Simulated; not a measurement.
# Pt2Bi2, r2SCAN: a self-consistent calculation at fixed positions

Program: an electronic-structure code (development build), plane waves with its own PAW datasets. The cell matches entry 9008911 of the Crystallography Open Database, at 1.003 times its volume per atom.

## Input

Lengths are in Å, energies in eV and positions fractional. Keys for the starting density, mixing and convergence are left out.

```yaml
crystal:
  lattice:
    - [4.319513, 0.0, 0.0]
    - [-2.159756, 3.740808, 0.0]
    - [0.0, 0.0, 5.495742]
  atoms:
    - { symbol: Pt, position: [0.0, 0.0, 0.0] }
    - { symbol: Pt, position: [0.0, 0.0, 0.5] }
    - { symbol: Bi, position: [0.33333, 0.66667, 0.25] }
    - { symbol: Bi, position: [0.66666, 0.33333, 0.75] }
kpoints:
  mp_grid: { grid: [5, 5, 4], shift: [0.0, 0.0, 0.0] }
magnetization:
  spin_polarized: false
scf:
  occupations: { method: cold, width: 0.1708 }
  lower_state_search: "off"
hamiltonian:
  pseudopotentials: { kind: paw }
  xc: r2scan
basis:
  ecutwfc: 500
```

## Result

- Free energy: -49896.7658 eV per cell, -12474.1915 eV per atom (its zero depends on the PAW datasets)
- Energy extrapolated to zero smearing: -49896.7660 eV per cell
- Valence electrons: 66
- k-points at the start of the run: 15
- Spin: not polarised

Electrons near each atom are the smooth valence density's integral over a sphere (radii in Å: Pt 1.40, Bi 1.40). The spheres may overlap, only waves up to 11 Å⁻¹ are summed, and the values aren't ionic charges.

| Atom | Electrons |
|---|---|
| Pt 1 | 17.13 |
| Pt 2 | 17.13 |
| Bi 3 | 12.88 |
| Bi 4 | 12.88 |

Long-wave Fourier components of the smooth valence density, as its integral over the cell times exp(-iG·r), in electrons:

| h k l | d, Å | Re | Im |
|---|---|---|---|
| 1 0 0 | 3.741 | 16.2 | 0.00 |
| 1 -1 0 | 3.741 | 16.2 | 0.00 |
| 0 1 0 | 3.741 | 16.2 | 0.00 |
| 1 0 1 | 3.092 | -14.1 | 0.00 |
| 1 0 -1 | 3.092 | 14.1 | 0.00 |
| 1 -1 1 | 3.092 | 14.1 | 0.00 |
| 1 -1 -1 | 3.092 | -14.1 | 0.00 |
| 0 1 1 | 3.092 | 14.1 | 0.00 |
| 0 1 -1 | 3.092 | -14.1 | 0.00 |
| 0 0 2 | 2.748 | 5.79 | 0.00 |
| 0 1 2 | 2.215 | 20.3 | 0.00 |
| 0 1 -2 | 2.215 | 20.3 | 0.00 |
| 1 0 2 | 2.215 | 20.3 | 0.00 |
| 1 0 -2 | 2.215 | 20.3 | 0.00 |

This state isn't known to be the ground state.
